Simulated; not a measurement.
# LaTlSc3, HSE06: a self-consistent calculation at fixed positions

Program: an electronic-structure code (development build), plane waves with its own PAW datasets. The cell is a known structure type with other elements put in, at an estimated volume. It was generated, and needn't be a real material.

## Input

Lengths are in Å, energies in eV and positions fractional. Keys for the starting density, mixing and convergence are left out.

```yaml
crystal:
  lattice:
    - [4.910914, 0.0, 0.0]
    - [0.0, 4.910914, 0.0]
    - [0.0, 0.0, 4.910914]
  atoms:
    - { symbol: La, position: [0.0, 0.0, 0.0] }
    - { symbol: Tl, position: [0.5, 0.5, 0.5] }
    - { symbol: Sc, position: [0.0, 0.5, 0.5] }
    - { symbol: Sc, position: [0.5, 0.0, 0.5] }
    - { symbol: Sc, position: [0.5, 0.5, 0.0] }
kpoints:
  mp_grid: { grid: [2, 2, 2], shift: [0, 0, 0] }
magnetization:
  spin_polarized: false
scf:
  occupations: { method: fermi_dirac }
hamiltonian:
  pseudopotentials: { kind: paw }
  xc: hse06
basis:
  ecutwfc: 420
```

## Result

The hybrid ran on the mesh above. Its free energy and density were then corrected to a 4×4×4 mesh, by adding the change that a PBE run showed between the two meshes.

- Free energy: -24105.3939 eV per cell, -4821.0788 eV per atom (its zero depends on the PAW datasets)
- Valence electrons: 57
- k-points at the start of the run: 4
- Spin: not polarised

Electrons near each atom are the smooth valence density's integral over a sphere (radii in Å: La 1.40, Tl 1.40, Sc 1.40). The spheres may overlap, only waves up to 11 Å⁻¹ are summed, and the values aren't ionic charges.

| Atom | Electrons |
|---|---|
| La 1 | 8.24 |
| Tl 2 | 12.27 |
| Sc 3 | 9.78 |
| Sc 4 | 9.78 |
| Sc 5 | 9.78 |

Long-wave Fourier components of the smooth valence density, as its integral over the cell times exp(-iG·r), in electrons:

| h k l | d, Å | Re | Im |
|---|---|---|---|
| 0 0 1 | 4.911 | -11.5 | 0.00 |
| 0 1 0 | 4.911 | -11.5 | 0.00 |
| 1 0 0 | 4.911 | -11.5 | 0.00 |
| 0 1 1 | 3.473 | 5.92 | 0.00 |
| 0 1 -1 | 3.473 | 5.92 | 0.00 |
| 1 0 1 | 3.473 | 5.92 | 0.00 |
| 1 0 -1 | 3.473 | 5.92 | 0.00 |
| 1 1 0 | 3.473 | 5.92 | 0.00 |
| 1 -1 0 | 3.473 | 5.92 | 0.00 |
| 1 1 1 | 2.835 | 14.9 | 0.00 |
| 1 1 -1 | 2.835 | 14.9 | 0.00 |
| 1 -1 1 | 2.835 | 14.9 | 0.00 |
| 1 -1 -1 | 2.835 | 14.9 | 0.00 |
| 0 0 2 | 2.455 | 23.6 | 0.00 |

This state isn't known to be the ground state.
